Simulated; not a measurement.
# Ca2Ti2O6, r2SCAN: a self-consistent calculation at fixed positions

Program: an electronic-structure code (development build), plane waves with its own PAW datasets. The cell matches entry 1011210 of the Crystallography Open Database, at 0.983 times its volume per atom.

## Input

Lengths are in Å, energies in eV and positions fractional. Keys for the starting density, mixing and convergence are left out.

```yaml
crystal:
  lattice:
    - [5.27226399, 0.0, 0.0]
    - [0.0, 5.33590505, 0.0]
    - [0.0, 0.0, -3.75581688]
  atoms:
    - { symbol: Ca, position: [0.0, 0.5, 0.0] }
    - { symbol: Ca, position: [0.5, 0.0, 0.0] }
    - { symbol: Ti, position: [0.0, 0.0, 0.5] }
    - { symbol: Ti, position: [0.5, 0.5, 0.5] }
    - { symbol: O, position: [0.0, 0.0, 0.0] }
    - { symbol: O, position: [0.5, 0.5, 0.0] }
    - { symbol: O, position: [0.25, 0.25, 0.5] }
    - { symbol: O, position: [0.75, 0.75, 0.5] }
    - { symbol: O, position: [0.25, 0.75, 0.5] }
    - { symbol: O, position: [0.75, 0.25, 0.5] }
kpoints:
  mp_grid: { grid: [4, 4, 5], shift: [0.0, 0.5, 0.5] }
magnetization:
  spin_polarized: false
scf:
  occupations: { method: fermi_dirac, width: 0.0287 }
hamiltonian:
  pseudopotentials: { kind: paw }
  xc: r2scan
basis:
  ecutwfc: 500
```

## Result

- Free energy: -12081.3655 eV per cell, -1208.1365 eV per atom (its zero depends on the PAW datasets)
- Energy extrapolated to zero smearing: -12081.3655 eV per cell
- Valence electrons: 80
- k-points at the start of the run: 18
- Spin: not polarised

Electrons near each atom are the smooth valence density's integral over a sphere (radii in Å: Ca 1.40, Ti 1.40, O 0.95). The spheres may overlap, only waves up to 11 Å⁻¹ are summed, and the values aren't ionic charges.

| Atom | Electrons |
|---|---|
| Ca 1 | 8.40 |
| Ca 2 | 8.40 |
| Ti 3 | 12.86 |
| Ti 4 | 12.86 |
| O 5 | 5.85 |
| O 6 | 5.85 |
| O 7 | 5.85 |
| O 8 | 5.85 |
| O 9 | 5.85 |
| O 10 | 5.85 |

Long-wave Fourier components of the smooth valence density, as the integral over the cell of the density times exp(-iG·r), in electrons:

| h k l | d, Å | Re | Im |
|---|---|---|---|
| 0 0 1 | 3.756 | -13.7 | 0.00 |
| 1 1 0 | 3.750 | 13.7 | 0.00 |
| 1 -1 0 | 3.750 | 13.7 | 0.00 |
| 0 2 0 | 2.668 | 14.7 | 0.00 |
| 1 1 1 | 2.654 | -14.6 | 0.00 |
| 1 1 -1 | 2.654 | -14.6 | 0.00 |
| 1 -1 1 | 2.654 | -14.6 | 0.00 |
| 1 -1 -1 | 2.654 | -14.6 | 0.00 |
| 2 0 0 | 2.636 | 14.5 | 0.00 |
| 0 2 1 | 2.175 | 18.1 | 0.00 |
| 0 2 -1 | 2.175 | 18.1 | 0.00 |
| 2 0 1 | 2.158 | 17.9 | 0.00 |
| 2 0 -1 | 2.158 | 17.9 | 0.00 |
| 0 0 2 | 1.878 | 32.0 | 0.00 |

This state isn't known to be the ground state.
